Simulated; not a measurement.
# Ce2Os4, PBE: a self-consistent calculation at fixed positions

Program: an electronic-structure code (development build), plane waves with its own PAW datasets. The cell is strained, with displaced atoms. It was generated, and needn't be a real material.

## Input

Lengths are in Å, energies in eV and positions fractional. Keys for the starting density, mixing and convergence are left out.

```yaml
crystal:
  lattice:
    - [0.104868, 3.702884, 3.578819]
    - [3.790293, 0.026191, 3.657496]
    - [3.741572, 3.73284, 0.074912]
  atoms:
    - { symbol: Ce, position: [0.993267, 0.99947, 0.002335] }
    - { symbol: Ce, position: [0.238086, 0.267108, 0.249315] }
    - { symbol: Os, position: [0.630573, 0.622513, 0.617482] }
    - { symbol: Os, position: [0.11911, 0.624617, 0.631137] }
    - { symbol: Os, position: [0.634088, 0.619572, 0.122634] }
    - { symbol: Os, position: [0.620401, 0.123664, 0.626297] }
kpoints:
  mp_grid: { grid: [4, 4, 4], shift: [0.5, 0.0, 0.5] }
magnetization:
  spin_polarized: true
scf:
  occupations: { method: fermi_dirac, width: 0.0882 }
hamiltonian:
  pseudopotentials: { kind: paw }
  xc: pbe
basis:
  ecutwfc: 420
```

## Result

- Free energy: -58689.4798 eV per cell, -9781.5800 eV per atom (its zero depends on the PAW datasets)
- Energy extrapolated to zero smearing: -58689.3970 eV per cell
- Valence electrons: 88
- k-points at the start of the run: 32
- Spin: collinear, with every site's spin moment under 0.01 μB

Electrons near each atom are the smooth valence density's integral over a sphere (radii in Å: Ce 1.40, Os 1.40). The spheres may overlap, only waves up to 11 Å⁻¹ are summed, and the values aren't ionic charges.

| Atom | Electrons |
|---|---|
| Ce 1 | 9.72 |
| Ce 2 | 9.73 |
| Os 3 | 15.33 |
| Os 4 | 15.39 |
| Os 5 | 15.38 |
| Os 6 | 15.33 |

Long-wave Fourier components of the smooth valence density, as the integral over the cell of the density times exp(-iG·r), in electrons:

| h k l | d, Å | Re | Im |
|---|---|---|---|
| 1 1 1 | 4.311 | -9.45 | -9.32 |
| 0 1 0 | 4.271 | -10.7 | 9.27 |
| 0 0 1 | 4.193 | -9.39 | 9.55 |
| 1 0 0 | 4.149 | -8.14 | 10.7 |
| 0 1 1 | 3.711 | -0.21 | 0.60 |
| 1 0 1 | 3.704 | 0.86 | -0.37 |
| 1 1 0 | 3.578 | -1.28 | 0.45 |
| 1 1 2 | 2.642 | 6.97 | -0.82 |
| 1 2 1 | 2.632 | 6.86 | -0.78 |
| 1 -1 0 | 2.602 | 6.62 | -0.77 |
| 0 1 -1 | 2.576 | 6.51 | -0.51 |
| 2 1 1 | 2.572 | 6.47 | 0.10 |
| 1 0 -1 | 2.523 | 6.20 | 0.04 |
| 1 2 2 | 2.266 | 11.9 | -10.4 |

This state isn't known to be the ground state. An open f shell has many self-consistent states, and a run often ends in a higher one.
